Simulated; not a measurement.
# IrLiGa2, a composed functional: a self-consistent calculation at fixed positions

Program: an electronic-structure code (development build), plane waves with its own PAW datasets. The cell is strained, with displaced atoms. It was generated, and needn't be a real material.

## Input

Lengths are in Å, energies in eV and positions fractional. Keys for the starting density, mixing and convergence are left out.

```yaml
crystal:
  lattice:
    - [0.029343, 3.001988, 2.982421]
    - [2.992703, 0.01812, 2.993645]
    - [2.963954, 2.984462, 0.046869]
  atoms:
    - { symbol: Ir, position: [0.994008, 0.993907, 0.013006], spin: 1.0 }
    - { symbol: Li, position: [0.486924, 0.506421, 0.521365] }
    - { symbol: Ga, position: [0.23756, 0.252455, 0.243719] }
    - { symbol: Ga, position: [0.68098, 0.761243, 0.790703] }
kpoints:
  mp_grid: { grid: [3, 3, 3], shift: [0, 0, 0] }
magnetization:
  spin_polarized: true
scf:
  occupations: { method: fermi_dirac }
hamiltonian:
  pseudopotentials: { kind: paw }
  xc: { exchange: pbe, correlation: pbe, exx: { coeff: 0.222 } }
basis:
  ecutwfc: 420
```

## Result

The hybrid ran on the mesh above. Its free energy and density were then corrected to a 5×5×5 mesh, by adding the change that a PBE run showed between the two meshes.

- Free energy: -19707.9060 eV per cell, -4926.9765 eV per atom (its zero depends on the PAW datasets)
- Valence electrons: 46
- k-points at the start of the run: 14
- Spin: collinear
- Total spin moment of the cell: about -0.3 μB

Electrons near each atom are the smooth valence density's integral over a sphere (radii in Å: Ir 1.40, Li 1.40, Ga 1.40). The spheres may overlap, only waves up to 11 Å⁻¹ are summed, and the values aren't ionic charges. The spin moments are the program's own, from other spheres that don't overlap.

| Atom | Electrons | Spin moment, μB |
|---|---|---|
| Ir 1 | 16.39 | -0.11 |
| Li 2 | 3.34 | -0.01 |
| Ga 3 | 12.40 | -0.02 |
| Ga 4 | 12.45 | -0.02 |

Long-wave Fourier components of the smooth valence density, as its integral over the cell times exp(-iG·r), in electrons:

| h k l | d, Å | Re | Im |
|---|---|---|---|
| 1 1 1 | 3.467 | 9.40 | 0.12 |
| 0 1 0 | 3.439 | 9.79 | 0.51 |
| 1 0 0 | 3.421 | 5.92 | -0.65 |
| 0 0 1 | 3.394 | 12.0 | -0.94 |
| 1 0 1 | 2.984 | -6.06 | -3.24 |
| 1 1 0 | 2.964 | -5.67 | -2.96 |
| 0 1 1 | 2.963 | -5.81 | 1.93 |
| 1 2 1 | 2.116 | 22.1 | 0.89 |
| 2 1 1 | 2.116 | 21.0 | 5.20 |
| 1 1 2 | 2.103 | 21.8 | -0.92 |
| 1 -1 0 | 2.103 | 21.1 | 4.33 |
| 0 1 -1 | 2.090 | 21.8 | 1.80 |
| 1 0 -1 | 2.075 | 20.0 | 5.85 |
| 2 1 2 | 1.806 | 2.77 | -0.15 |

This state isn't known to be the ground state.
